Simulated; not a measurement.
# PCuHf, PBE0: a self-consistent calculation at fixed positions

Program: an electronic-structure code (development build), plane waves with its own PAW datasets. The cell is strained, with displaced atoms. It was generated, and needn't be a real material.

## Input

Lengths are in Å, energies in eV and positions fractional. Keys for the starting density, mixing and convergence are left out.

```yaml
crystal:
  lattice:
    - [1.906322, 3.332295, -0.021178]
    - [-1.913709, 3.33656, -0.007519]
    - [-0.022147, -0.026865, 6.115911]
  atoms:
    - { symbol: P, position: [0.356572, 0.381426, 0.25969], spin: 0.0 }
    - { symbol: Cu, position: [0.272107, 0.341279, 0.623268], spin: 1.0 }
    - { symbol: Hf, position: [0.033868, 0.944816, 0.979155], spin: 0.0 }
kpoints:
  mp_grid: { grid: [3, 3, 2], shift: [0, 0, 0] }
magnetization:
  spin_polarized: true
scf:
  occupations: { method: fermi_dirac }
hamiltonian:
  pseudopotentials: { kind: paw }
  xc: pbe0
basis:
  ecutwfc: 420
```

## Result

The hybrid ran on the mesh above. Its free energy and density were then corrected to a 5×5×3 mesh, by adding the change that a PBE run showed between the two meshes.

- Free energy: -23098.8656 eV per cell, -7699.6219 eV per atom (its zero depends on the PAW datasets)
- Valence electrons: 50
- k-points at the start of the run: 10
- Spin: collinear, with every site's spin moment under 0.01 μB

Electrons near each atom are the smooth valence density's integral over a sphere (radii in Å: P 1.39, Cu 1.40, Hf 1.40). The spheres may overlap, only waves up to 11 Å⁻¹ are summed, and the values aren't ionic charges.

| Atom | Electrons |
|---|---|
| P 1 | 4.48 |
| Cu 2 | 18.36 |
| Hf 3 | 23.57 |

Long-wave Fourier components of the smooth valence density, as its integral over the cell times exp(-iG·r), in electrons:

| h k l | d, Å | Re | Im |
|---|---|---|---|
| 0 0 1 | 6.116 | 9.96 | 11.3 |
| 1 1 0 | 3.334 | 6.46 | 14.7 |
| 0 1 0 | 3.318 | 7.24 | -8.05 |
| 1 0 0 | 3.311 | 14.4 | -20.7 |
| 0 0 2 | 3.058 | 15.2 | -10.1 |
| 1 1 -1 | 2.938 | 29.7 | 0.92 |
| 1 0 -1 | 2.925 | 8.76 | 4.84 |
| 0 1 1 | 2.919 | 28.1 | 12.1 |
| 1 1 1 | 2.917 | 19.2 | -9.91 |
| 0 1 -1 | 2.914 | 14.6 | 16.6 |
| 1 0 1 | 2.899 | 27.0 | 8.32 |
| 1 1 -2 | 2.264 | 5.50 | -11.6 |
| 1 0 -2 | 2.258 | 25.0 | -7.89 |
| 0 1 2 | 2.251 | 1.34 | 14.8 |

This state isn't known to be the ground state.
